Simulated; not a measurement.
# Sr2Zn4, PBE: a self-consistent calculation at fixed positions

Program: an electronic-structure code (development build), plane waves with its own PAW datasets. The cell matches entry 2310343 of the Crystallography Open Database, at 1.019 times its volume per atom.

## Input

Lengths are in Å, energies in eV and positions fractional. Keys for the starting density, mixing and convergence are left out.

```yaml
crystal:
  lattice:
    - [-2.404497, 3.921962, 3.93454]
    - [4.808994, 0.0, 0.0]
    - [2.404497, 3.921962, -3.93454]
  atoms:
    - { symbol: Sr, position: [0.302, 0.052, 0.198] }
    - { symbol: Sr, position: [0.698, 0.948, 0.802] }
    - { symbol: Zn, position: [0.274, 0.335, 0.604] }
    - { symbol: Zn, position: [0.896, 0.335, 0.226] }
    - { symbol: Zn, position: [0.726, 0.665, 0.396] }
    - { symbol: Zn, position: [0.104, 0.665, 0.774] }
kpoints:
  mp_grid: { grid: [3, 5, 3], shift: [0.5, 0.5, 0.5] }
magnetization:
  spin_polarized: false
scf:
  occupations: { method: fermi_dirac }
  lower_state_search: "off"
hamiltonian:
  pseudopotentials: { kind: paw }
  xc: pbe
basis:
  ecutwfc: 420
```

## Result

- Free energy: -20366.0659 eV per cell, -3394.3443 eV per atom (its zero depends on the PAW datasets)
- Energy extrapolated to zero smearing: -20366.0044 eV per cell
- Valence electrons: 68
- k-points at the start of the run: 16
- Spin: not polarised

Electrons near each atom are the smooth valence density's integral over a sphere (radii in Å: Sr 1.40, Zn 1.40). The spheres may overlap, only waves up to 11 Å⁻¹ are summed, and the values aren't ionic charges.

| Atom | Electrons |
|---|---|
| Sr 1 | 8.01 |
| Sr 2 | 8.01 |
| Zn 3 | 11.13 |
| Zn 4 | 11.13 |
| Zn 5 | 11.13 |
| Zn 6 | 11.13 |

Long-wave Fourier components of the smooth valence density, as its integral over the cell times exp(-iG·r), in electrons:

| h k l | d, Å | Re | Im |
|---|---|---|---|
| 0 0 1 | 5.555 | -8.92 | 0.00 |
| 1 0 0 | 5.555 | 8.92 | 0.00 |
| 0 1 0 | 4.103 | -8.08 | 0.00 |
| 1 -1 -1 | 4.103 | -8.08 | 0.00 |
| 1 0 -1 | 3.934 | -8.90 | 0.00 |
| 1 0 1 | 3.922 | 15.7 | 0.00 |
| 0 1 -1 | 2.839 | 15.9 | 0.00 |
| 1 1 0 | 2.839 | -15.9 | 0.00 |
| 1 -1 -2 | 2.839 | 15.9 | 0.00 |
| 2 -1 -1 | 2.839 | -15.9 | 0.00 |
| 0 1 2 | 2.835 | -20.1 | 0.00 |
| 1 1 1 | 2.835 | -20.1 | 0.00 |
| 1 -1 1 | 2.835 | -20.1 | 0.00 |
| 2 -1 0 | 2.835 | -20.1 | 0.00 |

This state isn't known to be the ground state.
